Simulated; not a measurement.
# V2O8Tb, PBE: a self-consistent calculation at fixed positions

Program: an electronic-structure code (development build), plane waves with its own PAW datasets. The cell is a crystal's, with a point defect. It was generated, and needn't be a real material.

## Input

Lengths are in Å, energies in eV and positions fractional. Keys for the starting density, mixing and convergence are left out.

```yaml
crystal:
  lattice:
    - [3.674013, 5.722978, 0.041507]
    - [3.653942, -5.710108, -0.028176]
    - [3.454181, -0.018131, -3.940151]
  atoms:
    - { symbol: V, position: [0.109434, 0.914891, 0.714958] }
    - { symbol: V, position: [0.904136, 0.1207, 0.256651] }
    - { symbol: O, position: [0.790525, 0.713999, 0.211698] }
    - { symbol: O, position: [0.271872, 0.210199, 0.296063] }
    - { symbol: O, position: [0.210417, 0.272037, 0.790243] }
    - { symbol: O, position: [0.727714, 0.78443, 0.688693] }
    - { symbol: O, position: [0.064981, 0.64504, 0.632713] }
    - { symbol: O, position: [0.37502, 0.916878, 0.85587] }
    - { symbol: O, position: [0.950646, 0.373583, 0.317862] }
    - { symbol: O, position: [0.659446, 0.091502, 0.12983] }
    - { symbol: Tb, position: [0.378932, 0.630007, 0.241227] }
kpoints:
  mp_grid: { grid: [4, 4, 5], shift: [0.0, 0.5, 0.0] }
magnetization:
  spin_polarized: false
scf:
  occupations: { method: fermi_dirac }
  lower_state_search: "off"
hamiltonian:
  pseudopotentials: { kind: paw }
  xc: pbe
basis:
  ecutwfc: 420
```

## Result

- Free energy: -20299.3185 eV per cell, -1845.3926 eV per atom (its zero depends on the PAW datasets)
- Energy extrapolated to zero smearing: -20298.8511 eV per cell
- Valence electrons: 93
- k-points at the start of the run: 40
- Spin: not polarised

Electrons near each atom are the smooth valence density's integral over a sphere (radii in Å: V 1.40, O 0.95, Tb 1.40). The spheres may overlap, only waves up to 11 Å⁻¹ are summed, and the values aren't ionic charges.

| Atom | Electrons |
|---|---|
| V 1 | 12.32 |
| V 2 | 12.69 |
| O 3 | 5.37 |
| O 4 | 5.53 |
| O 5 | 5.45 |
| O 6 | 5.46 |
| O 7 | 5.40 |
| O 8 | 5.38 |
| O 9 | 5.51 |
| O 10 | 5.39 |
| Tb 11 | 16.66 |

Long-wave Fourier components of the smooth valence density, as its integral over the cell times exp(-iG·r), in electrons:

| h k l | d, Å | Re | Im |
|---|---|---|---|
| 1 -1 0 | 5.716 | 6.09 | 16.3 |
| 1 0 0 | 4.991 | 10.3 | -10.8 |
| 0 1 0 | 4.949 | 8.84 | 9.18 |
| 0 1 1 | 4.763 | -6.15 | 10.5 |
| 1 0 1 | 4.741 | 0.02 | 9.65 |
| 0 0 1 | 3.946 | -1.49 | -14.6 |
| 1 1 1 | 3.658 | -1.10 | -13.7 |
| 1 -1 -1 | 3.266 | -30.2 | 1.51 |
| 1 -1 1 | 3.229 | 24.5 | 4.62 |
| 2 -1 0 | 3.152 | -2.52 | -9.12 |
| 1 -2 0 | 3.120 | -4.06 | -8.11 |
| 1 -2 -1 | 3.088 | -6.83 | 6.90 |
| 2 0 1 | 3.085 | 27.9 | 1.80 |
| 0 2 1 | 3.077 | -29.5 | 2.06 |

This state isn't known to be the ground state.
